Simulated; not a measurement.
# Mn, PBE: a self-consistent calculation at fixed positions

Program: an electronic-structure code (development build), plane waves with its own PAW datasets. The system is an isolated atom, molecule or cluster in a periodic box.

## Input

Lengths are in Å, energies in eV and positions fractional. Keys for the starting density, mixing and convergence are left out.

```yaml
crystal:
  lattice:
    - [8.632413, 0.0, 0.0]
    - [0.0, 8.523292, 0.0]
    - [0.0, 0.0, 8.837912]
  atoms:
    - { symbol: Mn, position: [0.5, 0.5, 0.5], spin: 5.0 }
kpoints:
  mp_grid: { grid: [1, 1, 1], shift: [0.0, 0.0, 0.0] }
magnetization:
  spin_polarized: true
scf:
  occupations: { method: fermi_dirac }
hamiltonian:
  pseudopotentials: { kind: paw }
  xc: pbe
basis:
  ecutwfc: 420
```

## Result

- Free energy: -3895.0025 eV per cell, -3895.0025 eV per atom (its zero depends on the PAW datasets)
- Energy extrapolated to zero smearing: -3894.9789 eV per cell
- Valence electrons: 15
- k-points at the start of the run: 1
- Spin: collinear
- Total spin moment of the cell: about 5.0 μB

Electrons near each atom are the smooth valence density's integral over a sphere (radii in Å: Mn 1.40). The spheres may overlap, only waves up to 11 Å⁻¹ are summed, and the values aren't ionic charges. The spin moments are the program's own, from other spheres that don't overlap.

| Atom | Electrons | Spin moment, μB |
|---|---|---|
| Mn 1 | 13.54 | 5.01 |

Long-wave Fourier components of the smooth valence density, as its integral over the cell times exp(-iG·r), in electrons:

| h k l | d, Å | Re | Im |
|---|---|---|---|
| 0 0 1 | 8.838 | -14.1 | 0.00 |
| 1 0 0 | 8.632 | -14.1 | 0.00 |
| 0 1 0 | 8.523 | -14.1 | 0.00 |
| 1 0 1 | 6.175 | 13.4 | 0.00 |
| 1 0 -1 | 6.175 | 13.4 | 0.00 |
| 0 1 1 | 6.135 | 13.3 | 0.00 |
| 0 1 -1 | 6.135 | 13.3 | 0.00 |
| 1 1 0 | 6.065 | 13.3 | 0.00 |
| 1 -1 0 | 6.065 | 13.3 | 0.00 |
| 1 1 1 | 5.001 | -12.7 | 0.00 |
| 1 1 -1 | 5.001 | -12.7 | 0.00 |
| 1 -1 1 | 5.001 | -12.7 | 0.00 |
| 1 -1 -1 | 5.001 | -12.7 | 0.00 |
| 0 0 2 | 4.419 | 12.2 | 0.00 |

This state isn't known to be the ground state.
